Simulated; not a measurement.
# CaPd5, r2SCAN: a self-consistent calculation at fixed positions

Program: an electronic-structure code (development build), plane waves with its own PAW datasets. The cell is strained, with displaced atoms. It was generated, and needn't be a real material.

## Input

Lengths are in Å, energies in eV and positions fractional. Keys for the starting density, mixing and convergence are left out.

```yaml
crystal:
  lattice:
    - [2.620956, 4.586632, -0.068992]
    - [-2.399299, 4.458658, -0.143196]
    - [0.060897, -0.100538, 4.244642]
  atoms:
    - { symbol: Ca, position: [0.00609, 0.029356, 0.984476] }
    - { symbol: Pd, position: [0.475227, 0.517208, 0.473972] }
    - { symbol: Pd, position: [0.528992, 0.988539, 0.493042] }
    - { symbol: Pd, position: [0.996011, 0.493958, 0.489134] }
    - { symbol: Pd, position: [0.342229, 0.34312, 0.99959] }
    - { symbol: Pd, position: [0.686367, 0.651688, 0.9903] }
kpoints:
  mp_grid: { grid: [4, 4, 4], shift: [0.0, 0.0, 0.5] }
magnetization:
  spin_polarized: false
scf:
  occupations: { method: fermi_dirac, width: 0.0431 }
  lower_state_search: "off"
hamiltonian:
  pseudopotentials: { kind: paw }
  xc: r2scan
basis:
  ecutwfc: 500
```

## Result

- Free energy: -36751.4673 eV per cell, -6125.2446 eV per atom (its zero depends on the PAW datasets)
- Energy extrapolated to zero smearing: -36751.4453 eV per cell
- Valence electrons: 100
- k-points at the start of the run: 32
- Spin: not polarised

Electrons near each atom are the smooth valence density's integral over a sphere (radii in Å: Ca 1.40, Pd 1.40). The spheres may overlap, only waves up to 11 Å⁻¹ are summed, and the values aren't ionic charges.

| Atom | Electrons |
|---|---|
| Ca 1 | 8.54 |
| Pd 2 | 17.67 |
| Pd 3 | 17.71 |
| Pd 4 | 17.69 |
| Pd 5 | 17.62 |
| Pd 6 | 17.63 |

Long-wave Fourier components of the smooth valence density, as its integral over the cell times exp(-iG·r), in electrons:

| h k l | d, Å | Re | Im |
|---|---|---|---|
| 1 1 0 | 4.514 | -21.0 | 0.74 |
| 1 0 0 | 4.481 | -20.7 | 1.70 |
| 0 1 0 | 4.291 | -23.7 | 0.45 |
| 0 0 1 | 4.240 | -6.97 | -2.33 |
| 1 1 -1 | 3.168 | 5.85 | -1.13 |
| 0 1 -1 | 3.093 | 4.05 | -5.31 |
| 1 0 1 | 3.086 | 5.15 | 2.01 |
| 1 0 -1 | 3.074 | 6.74 | -1.72 |
| 1 1 1 | 3.019 | 7.20 | -1.98 |
| 0 1 1 | 2.944 | 3.37 | -0.61 |
| 2 1 0 | 2.640 | 14.7 | -10.7 |
| 1 2 0 | 2.524 | 13.9 | -1.02 |
| 1 -1 0 | 2.507 | 14.1 | 3.77 |
| 2 1 -1 | 2.268 | 30.6 | -1.48 |

This state isn't known to be the ground state.
